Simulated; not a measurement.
# CaRhC2O6, PBE: a self-consistent calculation at fixed positions

Program: an electronic-structure code (development build), plane waves with its own PAW datasets. The cell is a known structure type with other elements put in, then strained and with its atoms displaced. It was generated, and needn't be a real material.

## Input

Lengths are in Å, energies in eV and positions fractional. Keys for the starting density, mixing and convergence are left out.

```yaml
crystal:
  lattice:
    - [2.267568, 4.221572, -0.057004]
    - [-2.480402, 4.344452, -0.014865]
    - [0.024171, -2.901398, 5.360363]
  atoms:
    - { symbol: Ca, position: [0.004712, 0.005584, 0.003075] }
    - { symbol: Rh, position: [0.522717, 0.505164, 0.506909] }
    - { symbol: C, position: [0.236273, 0.250481, 0.727833] }
    - { symbol: C, position: [0.759293, 0.768643, 0.27189] }
    - { symbol: O, position: [0.523691, 0.979735, 0.752857] }
    - { symbol: O, position: [0.268482, 0.490041, 0.691126] }
    - { symbol: O, position: [0.974582, 0.288032, 0.720763] }
    - { symbol: O, position: [0.502705, 0.035142, 0.271147] }
    - { symbol: O, position: [0.6906, 0.494901, 0.240738] }
    - { symbol: O, position: [0.034606, 0.710551, 0.26593] }
kpoints:
  mp_grid: { grid: [5, 5, 4], shift: [0.0, 0.0, 0.5] }
magnetization:
  spin_polarized: false
scf:
  occupations: { method: fermi_dirac }
  lower_state_search: "off"
hamiltonian:
  pseudopotentials: { kind: paw }
  xc: pbe
basis:
  ecutwfc: 420
```

## Result

- Free energy: -12124.5925 eV per cell, -1212.4593 eV per atom (its zero depends on the PAW datasets)
- Energy extrapolated to zero smearing: -12124.5338 eV per cell
- Valence electrons: 71
- k-points at the start of the run: 50
- Spin: not polarised

Electrons near each atom are the smooth valence density's integral over a sphere (radii in Å: Ca 1.40, Rh 1.40, C 1.06, O 0.95). The spheres may overlap, only waves up to 11 Å⁻¹ are summed, and the values aren't ionic charges.

| Atom | Electrons |
|---|---|
| Ca 1 | 8.55 |
| Rh 2 | 16.46 |
| C 3 | 6.08 |
| C 4 | 5.91 |
| O 5 | 5.93 |
| O 6 | 5.85 |
| O 7 | 6.23 |
| O 8 | 6.03 |
| O 9 | 5.76 |
| O 10 | 6.09 |

Long-wave Fourier components of the smooth valence density, as its integral over the cell times exp(-iG·r), in electrons:

| h k l | d, Å | Re | Im |
|---|---|---|---|
| 0 0 1 | 5.335 | -11.2 | 0.08 |
| 1 1 -1 | 4.152 | -6.81 | 1.76 |
| 0 1 0 | 4.107 | -8.36 | -0.80 |
| 1 0 0 | 3.914 | -8.09 | 1.87 |
| 1 1 0 | 3.745 | 5.72 | -0.64 |
| 0 1 -1 | 3.736 | 7.43 | 0.44 |
| 1 0 -1 | 3.657 | 6.35 | -0.56 |
| 1 1 -2 | 2.949 | 27.3 | -0.26 |
| 0 1 1 | 2.921 | 27.8 | -0.28 |
| 1 0 1 | 2.817 | 24.0 | 0.72 |
| 0 0 2 | 2.668 | -11.9 | -3.74 |
| 0 1 -2 | 2.546 | -0.60 | -4.50 |
| 1 0 -2 | 2.544 | 0.21 | 0.80 |
| 1 1 1 | 2.542 | -1.37 | -1.56 |

This state isn't known to be the ground state.
